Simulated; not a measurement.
# Ir4Ge8Tb4Si, r2SCAN +U: a self-consistent calculation at fixed positions

Program: an electronic-structure code (development build), plane waves with its own PAW datasets. The cell is a crystal's, with a point defect. It was generated, and needn't be a real material.

## Input

Lengths are in Å, energies in eV and positions fractional. Keys for the starting density, mixing and convergence are left out.

```yaml
crystal:
  lattice:
    - [0.120682, 0.031696, 8.931333]
    - [4.205967, -0.027711, 0.05833]
    - [1.990778, 8.100589, -4.407829]
  atoms:
    - { symbol: Ir, position: [0.402028, 0.335682, 0.313999], spin: 1.0 }
    - { symbol: Ir, position: [0.113598, 0.633001, 0.708188], spin: -1.0 }
    - { symbol: Ir, position: [0.593921, 0.742734, 0.687679], spin: 1.0 }
    - { symbol: Ir, position: [0.877204, 0.34543, 0.272986], spin: 1.0 }
    - { symbol: Ge, position: [0.671328, 0.256779, 0.597589] }
    - { symbol: Ge, position: [0.0396, 0.774214, 0.396027] }
    - { symbol: Ge, position: [0.350299, 0.758214, 0.386851] }
    - { symbol: Ge, position: [0.945281, 0.176562, 0.610174] }
    - { symbol: Ge, position: [0.57233, 0.445763, 0.135065] }
    - { symbol: Ge, position: [0.429165, 0.573833, 0.881609] }
    - { symbol: Tb, position: [0.260258, 0.944462, 0.001764], spin: 6.0 }
    - { symbol: Tb, position: [0.735321, 0.980016, 0.99942], spin: 6.0 }
    - { symbol: Ge, position: [0.133324, 0.403823, 0.167145] }
    - { symbol: Ge, position: [0.911668, 0.605026, 0.852464] }
    - { symbol: Tb, position: [0.720773, 0.770195, 0.401413], spin: -6.0 }
    - { symbol: Tb, position: [0.273199, 0.20769, 0.549705], spin: -6.0 }
    - { symbol: Si, position: [0.074707, 0.928364, 0.164675] }
kpoints:
  mp_grid: { grid: [3, 5, 3], shift: [0.5, 0.0, 0.0] }
magnetization:
  spin_polarized: true
scf:
  occupations: { method: fermi_dirac }
hamiltonian:
  pseudopotentials: { kind: paw }
  xc: r2scan
  hubbard:
    sites: [{ species: Tb, l: f, u_eff: 5.62 }]
    projectors: all-electron-ortho-atomic
basis:
  ecutwfc: 500
```

## Result

- Free energy: -122687.8374 eV per cell, -7216.9316 eV per atom (its zero depends on the PAW datasets)
- Energy extrapolated to zero smearing: -122687.7174 eV per cell
- Valence electrons: 260
- k-points at the start of the run: 23
- Spin: collinear

Electrons near each atom are the smooth valence density's integral over a sphere (radii in Å: Ir 1.40, Ge 1.40, Tb 1.40, Si 1.40). The spheres may overlap, only waves up to 11 Å⁻¹ are summed, and the values aren't ionic charges. The spin moments are the program's own, from other spheres that don't overlap.

| Atom | Electrons | Spin moment, μB |
|---|---|---|
| Ir 1 | 16.73 | 0.03 |
| Ir 2 | 16.16 | 0.00 |
| Ir 3 | 16.14 | 0.02 |
| Ir 4 | 16.18 | 0.03 |
| Ge 5 | 13.39 | 0.01 |
| Ge 6 | 13.50 | 0.01 |
| Ge 7 | 13.90 | 0.01 |
| Ge 8 | 13.27 | 0.01 |
| Ge 9 | 13.60 | 0.00 |
| Ge 10 | 13.46 | -0.01 |
| Tb 11 | 16.75 | 6.08 |
| Tb 12 | 16.79 | 6.11 |
| Ge 13 | 14.12 | 0.01 |
| Ge 14 | 12.96 | 0.00 |
| Tb 15 | 16.82 | -6.06 |
| Tb 16 | 16.80 | -6.06 |
| Si 17 | 4.25 | 0.04 |

Long-wave Fourier components of the smooth valence density, as its integral over the cell times exp(-iG·r), in electrons:

| h k l | d, Å | Re | Im |
|---|---|---|---|
| 0 0 1 | 8.130 | -21.2 | -10.6 |
| 1 0 0 | 7.851 | -0.79 | -1.89 |
| 1 0 -1 | 7.802 | 1.14 | -2.65 |
| 1 0 1 | 4.648 | -11.0 | 2.14 |
| 1 0 -2 | 4.618 | -15.1 | 0.04 |
| 2 0 -1 | 4.464 | -18.7 | -8.44 |
| 0 1 0 | 4.084 | -20.4 | 11.4 |
| 0 0 2 | 4.065 | 3.20 | 1.94 |
| 0 1 1 | 4.058 | -19.0 | 15.1 |
| 2 0 0 | 3.925 | -14.7 | -1.15 |
| 2 0 -2 | 3.901 | 13.9 | 0.45 |
| 1 1 0 | 3.845 | 1.23 | 2.32 |
| 1 -1 -1 | 3.764 | 0.41 | 10.2 |
| 1 1 -1 | 3.488 | 5.69 | 2.86 |

This state isn't known to be the ground state. An open f shell has many self-consistent states, and a run often ends in a higher one.
